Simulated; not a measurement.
# Na4H4, a composed functional: a self-consistent calculation at fixed positions

Program: an electronic-structure code (development build), plane waves with its own PAW datasets. The cell is a known structure type with other elements put in, at an estimated volume. It was generated, and needn't be a real material.

## Input

Lengths are in Å, energies in eV and positions fractional. Keys for the starting density, mixing and convergence are left out.

```yaml
crystal:
  lattice:
    - [2.975533, 4.465369, 0.0]
    - [2.975533, -4.465369, 0.0]
    - [0.0, 0.0, -4.312247]
  atoms:
    - { symbol: Na, position: [0.368, 0.632, 0.75] }
    - { symbol: Na, position: [0.632, 0.368, 0.25] }
    - { symbol: H, position: [0.3, 0.124, 0.75] }
    - { symbol: H, position: [0.7, 0.876, 0.25] }
    - { symbol: H, position: [0.124, 0.3, 0.25] }
    - { symbol: H, position: [0.876, 0.7, 0.75] }
    - { symbol: Na, position: [0.814, 0.186, 0.75] }
    - { symbol: Na, position: [0.186, 0.814, 0.25] }
kpoints:
  mp_grid: { grid: [4, 4, 4], shift: [0.0, 0.0, 0.0] }
magnetization:
  spin_polarized: false
scf:
  occupations: { method: tetrahedron }
  lower_state_search: "off"
hamiltonian:
  pseudopotentials: { kind: paw }
  xc: { exchange: { b88: 0.42, slater: 0.58 }, correlation: lyp }
basis:
  ecutwfc: 420
```

## Result

- Free energy: -5940.2572 eV per cell, -742.5322 eV per atom (its zero depends on the PAW datasets)
- Valence electrons: 40
- k-points at the start of the run: 21
- Spin: not polarised

Electrons near each atom are the smooth valence density's integral over a sphere (radii in Å: Na 1.40, H 0.66). The spheres may overlap, only waves up to 11 Å⁻¹ are summed, and the values aren't ionic charges.

| Atom | Electrons |
|---|---|
| Na 1 | 8.24 |
| Na 2 | 8.24 |
| H 3 | 0.57 |
| H 4 | 0.57 |
| H 5 | 0.57 |
| H 6 | 0.57 |
| Na 7 | 8.25 |
| Na 8 | 8.25 |

Long-wave Fourier components of the smooth valence density, as its integral over the cell times exp(-iG·r), in electrons:

| h k l | d, Å | Re | Im |
|---|---|---|---|
| 0 1 0 | 4.952 | -3.62 | 0.00 |
| 1 0 0 | 4.952 | -3.62 | 0.00 |
| 1 -1 0 | 4.465 | -10.1 | 0.00 |
| 0 1 1 | 3.252 | 2.14 | 0.00 |
| 0 1 -1 | 3.252 | -2.14 | 0.00 |
| 1 0 1 | 3.252 | -2.14 | 0.00 |
| 1 0 -1 | 3.252 | 2.14 | 0.00 |
| 1 -1 1 | 3.102 | -20.1 | 0.00 |
| 1 -1 -1 | 3.102 | 20.1 | 0.00 |
| 1 1 0 | 2.975 | 23.6 | 0.00 |
| 1 -2 0 | 2.662 | -1.86 | 0.00 |
| 2 -1 0 | 2.662 | -1.86 | 0.00 |
| 0 2 0 | 2.476 | -10.4 | 0.00 |
| 2 0 0 | 2.476 | -10.4 | 0.00 |

This state isn't known to be the ground state.
